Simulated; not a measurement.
# Co, HSE06: a self-consistent calculation at fixed positions

Program: an electronic-structure code (development build), plane waves with its own PAW datasets. The cell is a known structure type with other elements put in, then strained and with its atoms displaced. It was generated, and needn't be a real material.

## Input

Lengths are in Å, energies in eV and positions fractional. Keys for the starting density, mixing and convergence are left out.

```yaml
crystal:
  lattice:
    - [0.10816, 1.947213, 1.977831]
    - [2.066668, 0.071123, 2.014867]
    - [2.016578, 1.93416, 0.121213]
  atoms:
    - { symbol: Co, position: [0.033729, 0.062987, 0.948443], spin: 3.0 }
kpoints:
  mp_grid: { grid: [8, 8, 8], shift: [0, 0, 0] }
magnetization:
  spin_polarized: true
scf:
  occupations: { method: gaussian, width: 0.0267 }
hamiltonian:
  pseudopotentials: { kind: paw }
  xc: hse06
basis:
  ecutwfc: 420
```

## Result

- Free energy: -5124.0401 eV per cell, -5124.0401 eV per atom (its zero depends on the PAW datasets)
- Energy extrapolated to zero smearing: -5124.0400 eV per cell
- Valence electrons: 17
- k-points at the start of the run: 260
- Spin: collinear
- Total spin moment of the cell: about 2.1 μB

Electrons near each atom are the smooth valence density's integral over a sphere (radii in Å: Co 1.39). The spheres may overlap, only waves up to 11 Å⁻¹ are summed, and the values aren't ionic charges. The spin moments are the program's own, from other spheres that don't overlap.

| Atom | Electrons | Spin moment, μB |
|---|---|---|
| Co 1 | 16.28 | 2.14 |

Long-wave Fourier components of the smooth valence density, as its integral over the cell times exp(-iG·r), in electrons:

| h k l | d, Å | Re | Im |
|---|---|---|---|
| 1 1 1 | 2.357 | 10.4 | -3.04 |
| 0 1 0 | 2.243 | 9.66 | -4.04 |
| 1 0 0 | 2.192 | 10.1 | -2.17 |
| 0 0 1 | 2.170 | 9.68 | 3.25 |
| 0 1 1 | 1.982 | 9.48 | -0.68 |
| 1 1 0 | 1.930 | 7.61 | -5.29 |
| 1 0 1 | 1.903 | 9.11 | 1.02 |
| 1 2 1 | 1.441 | 5.28 | -4.26 |
| 1 1 2 | 1.392 | 6.46 | 0.26 |
| 2 1 1 | 1.385 | 5.67 | -3.06 |
| 1 -1 0 | 1.355 | 6.14 | 1.14 |
| 1 0 -1 | 1.331 | 5.25 | -3.12 |
| 0 1 -1 | 1.327 | 4.58 | -4.01 |
| 1 2 2 | 1.230 | 4.99 | -1.85 |

This state isn't known to be the ground state.
